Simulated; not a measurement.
# F2Cl2, a composed functional: a self-consistent calculation at fixed positions

Program: an electronic-structure code (development build), plane waves with its own PAW datasets. The cell is a known structure type with other elements put in, then strained and with its atoms displaced. It was generated, and needn't be a real material.

## Input

Lengths are in Å, energies in eV and positions fractional. Keys for the starting density, mixing and convergence are left out.

```yaml
crystal:
  lattice:
    - [3.79636, 0.105934, -0.088048]
    - [1.751036, -5.383642, -0.080245]
    - [0.093378, -0.027655, -4.121222]
  atoms:
    - { symbol: F, position: [0.390065, 0.220638, 0.74212] }
    - { symbol: F, position: [0.580647, 0.762171, 0.247577] }
    - { symbol: Cl, position: [0.167158, 0.698777, 0.761049] }
    - { symbol: Cl, position: [0.838339, 0.317049, 0.267361] }
kpoints:
  mp_grid: { grid: [5, 4, 5], shift: [0.0, 0.0, 0.0] }
magnetization:
  spin_polarized: false
scf:
  occupations: { method: fermi_dirac }
  lower_state_search: "off"
hamiltonian:
  pseudopotentials: { kind: paw }
  xc:
    exchange: { pbe: { weight: 1.0, kappa: 0.969, mu: 0.1245 } }
    correlation: pbe
basis:
  ecutwfc: 420
```

## Result

- Free energy: -3707.0929 eV per cell, -926.7732 eV per atom (its zero depends on the PAW datasets)
- Energy extrapolated to zero smearing: -3706.8661 eV per cell
- Valence electrons: 28
- k-points at the start of the run: 51
- Spin: not polarised

Electrons near each atom are the smooth valence density's integral over a sphere (radii in Å: F 0.96, Cl 1.28). The spheres may overlap, only waves up to 11 Å⁻¹ are summed, and the values aren't ionic charges.

| Atom | Electrons |
|---|---|
| F 1 | 6.37 |
| F 2 | 6.38 |
| Cl 3 | 5.70 |
| Cl 4 | 5.69 |

Long-wave Fourier components of the smooth valence density, as its integral over the cell times exp(-iG·r), in electrons:

| h k l | d, Å | Re | Im |
|---|---|---|---|
| 0 1 0 | 5.430 | -2.28 | 0.27 |
| 0 0 1 | 4.118 | -0.39 | 0.06 |
| 1 0 0 | 3.641 | -5.38 | -0.97 |
| 1 1 0 | 3.518 | -2.72 | -1.41 |
| 0 1 1 | 3.305 | 4.20 | 1.91 |
| 0 1 -1 | 3.257 | -4.15 | 0.02 |
| 1 0 1 | 2.783 | 10.8 | 0.22 |
| 1 1 1 | 2.740 | -11.8 | -0.58 |
| 0 2 0 | 2.715 | -13.9 | -0.60 |
| 1 -1 0 | 2.693 | -1.00 | 0.00 |
| 1 0 -1 | 2.676 | -10.3 | -0.67 |
| 1 1 -1 | 2.613 | 11.5 | 0.93 |
| 1 2 0 | 2.548 | 1.34 | 1.83 |
| 0 2 1 | 2.283 | 5.12 | -0.17 |

This state isn't known to be the ground state.
